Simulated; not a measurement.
# S4Pd3Cs2, a composed functional +U: a self-consistent calculation at fixed positions

Program: an electronic-structure code (development build), plane waves with its own PAW datasets. The cell is a crystal's, with a point defect. It was generated, and needn't be a real material. It carries a charge of -2 e.

## Input

Lengths are in Å, energies in eV and positions fractional. Keys for the starting density, mixing and convergence are left out.

```yaml
crystal:
  lattice:
    - [3.149857, -0.025372, 5.271251]
    - [3.146697, -6.973136, 0.03612]
    - [3.137886, 0.022842, -5.262693]
  atoms:
    - { symbol: S, position: [0.558593, 0.221799, 0.189856] }
    - { symbol: S, position: [0.187953, 0.235581, 0.585848] }
    - { symbol: Pd, position: [0.460568, 0.778273, 0.799382] }
    - { symbol: S, position: [0.807243, 0.792397, 0.423457] }
    - { symbol: Cs, position: [0.171267, 0.654718, 0.18276] }
    - { symbol: Cs, position: [0.793348, 0.339723, 0.818733] }
    - { symbol: Pd, position: [0.484254, 0.0151, 0.492789] }
    - { symbol: Pd, position: [0.991786, 0.021104, 0.496638] }
    - { symbol: S, position: [0.462023, 0.009808, 0.963717] }
kpoints:
  mp_grid: { grid: [4, 3, 4], shift: [0.0, 0.0, 0.5] }
magnetization:
  spin_polarized: false
scf:
  occupations: { method: cold, width: 0.0462 }
  lower_state_search: "off"
hamiltonian:
  pseudopotentials: { kind: paw }
  xc: { exchange: r2scan, correlation: pbesol }
  hubbard:
    projectors: all-electron-ortho-atomic
    sites: [{ species: Pd, l: d, u_eff: 3.24 }]
total_charge: -2
basis:
  ecutwfc: 500
```

## Result

- Free energy: -35990.6449 eV per cell, -3998.9605 eV per atom (its zero depends on the PAW datasets)
- Energy extrapolated to zero smearing: -35990.6453 eV per cell
- Valence electrons: 98
- k-points at the start of the run: 24
- Spin: not polarised

Electrons near each atom are the smooth valence density's integral over a sphere (radii in Å: S 1.32, Pd 1.40, Cs 1.40). The spheres may overlap, only waves up to 11 Å⁻¹ are summed, and the values aren't ionic charges.

| Atom | Electrons |
|---|---|
| S 1 | 5.57 |
| S 2 | 5.69 |
| Pd 3 | 17.70 |
| S 4 | 5.50 |
| Cs 5 | 6.75 |
| Cs 6 | 6.76 |
| Pd 7 | 17.53 |
| Pd 8 | 17.80 |
| S 9 | 5.69 |

Eigenvalues of the Hubbard occupation matrices (for one spin):

- Pd 3 4d: 0.90 0.98 0.98 0.99 0.99
- Pd 7 4d: 0.90 0.96 0.98 0.99 0.99
- Pd 8 4d: 0.77 0.97 0.98 0.99 0.99

Long-wave Fourier components of the smooth valence density, as the integral over the cell of the density times exp(-iG·r), in electrons:

| h k l | d, Å | Re | Im |
|---|---|---|---|
| 0 1 0 | 6.972 | 36.0 | 6.86 |
| 1 0 -1 | 5.267 | -11.4 | 11.1 |
| 1 1 0 | 5.049 | -3.80 | -11.5 |
| 0 0 1 | 5.037 | -23.2 | 10.6 |
| 1 0 0 | 5.030 | -15.9 | -3.38 |
| 0 1 1 | 5.023 | -34.6 | 7.66 |
| 1 1 -1 | 4.221 | -21.4 | -2.88 |
| 1 -1 -1 | 4.184 | -2.19 | 4.75 |
| 1 2 0 | 3.533 | 0.84 | -4.08 |
| 0 1 -1 | 3.528 | -18.3 | 3.98 |
| 1 -1 0 | 3.515 | -11.4 | 7.89 |
| 0 2 1 | 3.514 | -34.0 | -3.96 |
| 0 2 0 | 3.486 | 3.79 | -1.70 |
| 1 1 1 | 3.144 | 24.3 | -1.95 |

This state isn't known to be the ground state.
